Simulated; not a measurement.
# ZrCs2Cl6, HSE06: a self-consistent calculation at fixed positions

Program: an electronic-structure code (development build), plane waves with its own PAW datasets. The cell is a known structure type with other elements put in, at an estimated volume. It was generated, and needn't be a real material.

## Input

Lengths are in Å, energies in eV and positions fractional. Keys for the starting density, mixing and convergence are left out.

```yaml
crystal:
  lattice:
    - [3.696303, 6.40218, 0.0]
    - [-3.696303, 6.40218, 0.0]
    - [0.0, 0.0, 5.964369]
  atoms:
    - { symbol: Zr, position: [0.0, 0.0, 0.0] }
    - { symbol: Cs, position: [0.3333, 0.3334, 0.7298] }
    - { symbol: Cs, position: [0.6667, 0.6666, 0.2702] }
    - { symbol: Cl, position: [0.1677, 0.6646, 0.2406] }
    - { symbol: Cl, position: [0.1677, 0.1677, 0.2406] }
    - { symbol: Cl, position: [0.6646, 0.1677, 0.2406] }
    - { symbol: Cl, position: [0.8323, 0.3354, 0.7594] }
    - { symbol: Cl, position: [0.3354, 0.8323, 0.7594] }
    - { symbol: Cl, position: [0.8323, 0.8323, 0.7594] }
kpoints:
  mp_grid: { grid: [2, 2, 2], shift: [0, 0, 0] }
magnetization:
  spin_polarized: false
scf:
  occupations: { method: fermi_dirac, width: 0.0262 }
hamiltonian:
  pseudopotentials: { kind: paw }
  xc: hse06
basis:
  ecutwfc: 420
```

## Result

The hybrid ran on the mesh above. Its free energy and density were then corrected to a 3×3×3 mesh, by adding the change that a PBE run showed between the two meshes.

- Free energy: -22036.7767 eV per cell, -2448.5307 eV per atom (its zero depends on the PAW datasets)
- Valence electrons: 72
- k-points at the start of the run: 6
- Spin: not polarised

Electrons near each atom are the smooth valence density's integral over a sphere (radii in Å: Zr 1.40, Cs 1.40, Cl 1.28). The spheres may overlap, only waves up to 11 Å⁻¹ are summed, and the values aren't ionic charges.

| Atom | Electrons |
|---|---|
| Zr 1 | 9.60 |
| Cs 2 | 6.69 |
| Cs 3 | 6.69 |
| Cl 4 | 6.23 |
| Cl 5 | 6.23 |
| Cl 6 | 6.23 |
| Cl 7 | 6.23 |
| Cl 8 | 6.23 |
| Cl 9 | 6.23 |

Long-wave Fourier components of the smooth valence density, as the integral over the cell of the density times exp(-iG·r), in electrons:

| h k l | d, Å | Re | Im |
|---|---|---|---|
| 0 1 0 | 6.402 | 8.74 | 0.00 |
| 1 0 0 | 6.402 | 8.76 | 0.00 |
| 1 1 0 | 6.402 | 8.76 | 0.00 |
| 0 0 1 | 5.964 | 9.89 | 0.00 |
| 0 1 1 | 4.364 | 8.59 | 0.00 |
| 0 1 -1 | 4.364 | 8.93 | 0.00 |
| 1 0 1 | 4.364 | 8.60 | 0.00 |
| 1 0 -1 | 4.364 | 8.93 | 0.00 |
| 1 1 1 | 4.364 | 8.93 | 0.00 |
| 1 1 -1 | 4.364 | 8.60 | 0.00 |
| 1 -1 0 | 3.696 | 6.36 | 0.00 |
| 1 2 0 | 3.696 | 6.36 | 0.00 |
| 2 1 0 | 3.696 | 6.36 | 0.00 |
| 0 2 0 | 3.201 | -8.87 | 0.00 |

This state isn't known to be the ground state.
